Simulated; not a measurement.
# Au4Ga3, r2SCAN: a self-consistent calculation at fixed positions

Program: an electronic-structure code (development build), plane waves with its own PAW datasets. The cell is a crystal's, with a point defect. It was generated, and needn't be a real material.

## Input

Lengths are in Å, energies in eV and positions fractional. Keys for the starting density, mixing and convergence are left out.

```yaml
crystal:
  lattice:
    - [6.602901, -0.049705, 0.190774]
    - [-0.048695, 6.126394, -0.13562]
    - [0.102022, -0.074032, 3.558763]
  atoms:
    - { symbol: Au, position: [0.178168, 0.997753, 0.146685] }
    - { symbol: Au, position: [0.796954, 0.015365, 0.74346] }
    - { symbol: Au, position: [0.673361, 0.467617, 0.750737] }
    - { symbol: Au, position: [0.306567, 0.489882, 0.259] }
    - { symbol: Ga, position: [0.585839, 0.180953, 0.223881] }
    - { symbol: Ga, position: [0.090664, 0.302553, 0.755571] }
    - { symbol: Ga, position: [0.886532, 0.621025, 0.238548] }
kpoints:
  mp_grid: { grid: [3, 3, 5], shift: [0.5, 0.0, 0.5] }
magnetization:
  spin_polarized: false
scf:
  occupations: { method: fermi_dirac }
  lower_state_search: "off"
hamiltonian:
  pseudopotentials: { kind: paw }
  xc: r2scan
basis:
  ecutwfc: 500
```

## Result

- Free energy: -64024.2524 eV per cell, -9146.3218 eV per atom (its zero depends on the PAW datasets)
- Energy extrapolated to zero smearing: -64024.2037 eV per cell
- Valence electrons: 115
- k-points at the start of the run: 23
- Spin: not polarised

Electrons near each atom are the smooth valence density's integral over a sphere (radii in Å: Au 1.40, Ga 1.40). The spheres may overlap, only waves up to 11 Å⁻¹ are summed, and the values aren't ionic charges.

| Atom | Electrons |
|---|---|
| Au 1 | 17.78 |
| Au 2 | 17.94 |
| Au 3 | 18.06 |
| Au 4 | 17.88 |
| Ga 5 | 12.27 |
| Ga 6 | 12.18 |
| Ga 7 | 12.05 |

Long-wave Fourier components of the smooth valence density, as its integral over the cell times exp(-iG·r), in electrons:

| h k l | d, Å | Re | Im |
|---|---|---|---|
| 1 0 0 | 6.594 | 7.28 | 7.46 |
| 0 1 0 | 6.122 | -6.98 | -19.4 |
| 1 -1 0 | 4.517 | 12.3 | -5.90 |
| 1 1 0 | 4.456 | 8.35 | 7.69 |
| 0 0 1 | 3.552 | 9.51 | -6.91 |
| 2 0 0 | 3.297 | -25.4 | -12.7 |
| 1 0 1 | 3.204 | -24.5 | 1.14 |
| 0 1 -1 | 3.130 | -2.18 | -3.54 |
| 0 2 0 | 3.061 | 33.7 | -6.30 |
| 1 0 -1 | 3.055 | 28.8 | -11.7 |
| 0 1 1 | 3.017 | 16.9 | 1.33 |
| 2 -1 0 | 2.920 | 19.8 | -4.33 |
| 1 -1 1 | 2.893 | -19.0 | -1.47 |
| 2 1 0 | 2.886 | -23.1 | -11.6 |

This state isn't known to be the ground state.
